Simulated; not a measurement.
# Au3Tl3Nd3, PBE: a self-consistent calculation at fixed positions

Program: an electronic-structure code (development build), plane waves with its own PAW datasets. The cell is a known structure type with other elements put in, then strained and with its atoms displaced. It was generated, and needn't be a real material.

## Input

Lengths are in Å, energies in eV and positions fractional. Keys for the starting density, mixing and convergence are left out.

```yaml
crystal:
  lattice:
    - [3.965456, 6.890634, 0.009902]
    - [-3.969521, 6.89298, 0.011555]
    - [-0.0008, 0.005998, 3.843229]
  atoms:
    - { symbol: Au, position: [0.01202, 0.016078, 0.458375] }
    - { symbol: Tl, position: [0.247293, 0.772365, 0.009194] }
    - { symbol: Tl, position: [0.772517, 0.970113, 0.052356] }
    - { symbol: Tl, position: [0.983406, 0.274018, 0.976195] }
    - { symbol: Au, position: [0.336701, 0.32965, 0.953673] }
    - { symbol: Au, position: [0.664908, 0.683537, 0.957222] }
    - { symbol: Nd, position: [0.568612, 0.422138, 0.512107] }
    - { symbol: Nd, position: [0.396296, 0.008398, 0.44231] }
    - { symbol: Nd, position: [0.983185, 0.590889, 0.467102] }
kpoints:
  mp_grid: { grid: [3, 3, 5], shift: [0.0, 0.5, 0.5] }
magnetization:
  spin_polarized: false
scf:
  occupations: { method: fermi_dirac }
  lower_state_search: "off"
hamiltonian:
  pseudopotentials: { kind: paw }
  xc: pbe
basis:
  ecutwfc: 420
```

## Result

- Free energy: -95772.0764 eV per cell, -10641.3418 eV per atom (its zero depends on the PAW datasets)
- Energy extrapolated to zero smearing: -95771.1352 eV per cell
- Valence electrons: 138
- k-points at the start of the run: 23
- Spin: not polarised

Electrons near each atom are the smooth valence density's integral over a sphere (radii in Å: Au 1.40, Tl 1.40, Nd 1.40). The spheres may overlap, only waves up to 11 Å⁻¹ are summed, and the values aren't ionic charges.

| Atom | Electrons |
|---|---|
| Au 1 | 18.11 |
| Tl 2 | 11.51 |
| Tl 3 | 11.47 |
| Tl 4 | 11.50 |
| Au 5 | 17.93 |
| Au 6 | 17.99 |
| Nd 7 | 11.55 |
| Nd 8 | 11.59 |
| Nd 9 | 11.60 |

Long-wave Fourier components of the smooth valence density, as its integral over the cell times exp(-iG·r), in electrons:

| h k l | d, Å | Re | Im |
|---|---|---|---|
| 1 1 0 | 6.892 | -0.02 | -4.22 |
| 0 1 0 | 6.879 | 4.33 | 1.24 |
| 1 0 0 | 6.875 | 4.15 | -1.13 |
| 1 2 0 | 3.977 | 23.1 | -4.10 |
| 2 1 0 | 3.975 | 19.5 | -7.36 |
| 1 -1 0 | 3.967 | 26.4 | -1.11 |
| 0 0 1 | 3.843 | 14.0 | -1.99 |
| 2 2 0 | 3.446 | 8.29 | -3.56 |
| 0 2 0 | 3.439 | 4.18 | 4.70 |
| 2 0 0 | 3.438 | 7.23 | 4.95 |
| 1 1 1 | 3.361 | -12.0 | -1.61 |
| 0 1 1 | 3.358 | -7.61 | -7.91 |
| 1 0 1 | 3.356 | -11.0 | -4.40 |
| 1 0 -1 | 3.353 | -11.4 | 7.83 |

This state isn't known to be the ground state.
